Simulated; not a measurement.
# Cs2S6Tb2Zn2, r2SCAN: a self-consistent calculation at fixed positions

Program: an electronic-structure code (development build), plane waves with its own PAW datasets. The cell is a known structure type with other elements put in, then strained and with its atoms displaced. It was generated, and needn't be a real material.

## Input

Lengths are in Å, energies in eV and positions fractional. Keys for the starting density, mixing and convergence are left out.

```yaml
crystal:
  lattice:
    - [3.972177, -0.013483, 0.032713]
    - [2.011721, -7.525416, -0.038625]
    - [-0.086391, -0.076374, -10.451016]
  atoms:
    - { symbol: Cs, position: [0.760181, 0.525269, 0.748869] }
    - { symbol: Cs, position: [0.223399, 0.484687, 0.248914] }
    - { symbol: S, position: [0.026457, 0.894908, 0.744919] }
    - { symbol: S, position: [0.946606, 0.116526, 0.26083] }
    - { symbol: Tb, position: [0.922293, 0.006023, 0.998916] }
    - { symbol: Tb, position: [0.997384, 0.020095, 0.493193] }
    - { symbol: S, position: [0.419322, 0.248482, 0.970146] }
    - { symbol: S, position: [0.589169, 0.786819, 0.444217] }
    - { symbol: S, position: [0.643202, 0.771613, 0.055576] }
    - { symbol: S, position: [0.366207, 0.229188, 0.554473] }
    - { symbol: Zn, position: [0.390532, 0.085638, 0.740951] }
    - { symbol: Zn, position: [0.514719, 0.948055, 0.235507] }
kpoints:
  mp_grid: { grid: [5, 3, 2], shift: [0.5, 0.0, 0.0] }
magnetization:
  spin_polarized: false
scf:
  occupations: { method: fermi_dirac }
  lower_state_search: standard
hamiltonian:
  pseudopotentials: { kind: paw }
  xc: r2scan
basis:
  ecutwfc: 500
```

## Result

- Free energy: -43379.5201 eV per cell, -3614.9600 eV per atom (its zero depends on the PAW datasets)
- Energy extrapolated to zero smearing: -43379.5152 eV per cell
- Valence electrons: 116
- k-points at the start of the run: 16
- Spin: not polarised

Electrons near each atom are the smooth valence density's integral over a sphere (radii in Å: Cs 1.40, S 1.32, Tb 1.40, Zn 1.40). The spheres may overlap, only waves up to 11 Å⁻¹ are summed, and the values aren't ionic charges.

| Atom | Electrons |
|---|---|
| Cs 1 | 6.70 |
| Cs 2 | 6.70 |
| S 3 | 5.41 |
| S 4 | 5.52 |
| Tb 5 | 16.96 |
| Tb 6 | 16.92 |
| S 7 | 5.40 |
| S 8 | 5.38 |
| S 9 | 5.45 |
| S 10 | 5.51 |
| Zn 11 | 11.34 |
| Zn 12 | 11.41 |

Long-wave Fourier components of the smooth valence density, as its integral over the cell times exp(-iG·r), in electrons:

| h k l | d, Å | Re | Im |
|---|---|---|---|
| 0 0 1 | 10.449 | 0.06 | -1.56 |
| 0 1 0 | 7.518 | 50.6 | -4.87 |
| 0 1 1 | 6.146 | 5.92 | 0.35 |
| 0 1 -1 | 6.061 | -7.68 | 3.54 |
| 0 0 2 | 5.225 | 4.66 | -2.57 |
| 0 1 2 | 4.320 | 16.1 | -2.31 |
| 0 1 -2 | 4.261 | 16.7 | -0.41 |
| 1 1 0 | 3.847 | 0.97 | 1.97 |
| 1 0 0 | 3.833 | 5.82 | 2.48 |
| 0 2 0 | 3.759 | 33.8 | -5.90 |
| 1 1 -1 | 3.624 | -2.69 | 8.98 |
| 1 0 -1 | 3.622 | -5.35 | 6.27 |
| 1 1 1 | 3.595 | 0.11 | 8.92 |
| 1 0 1 | 3.576 | 0.69 | 9.50 |

This state isn't known to be the ground state.
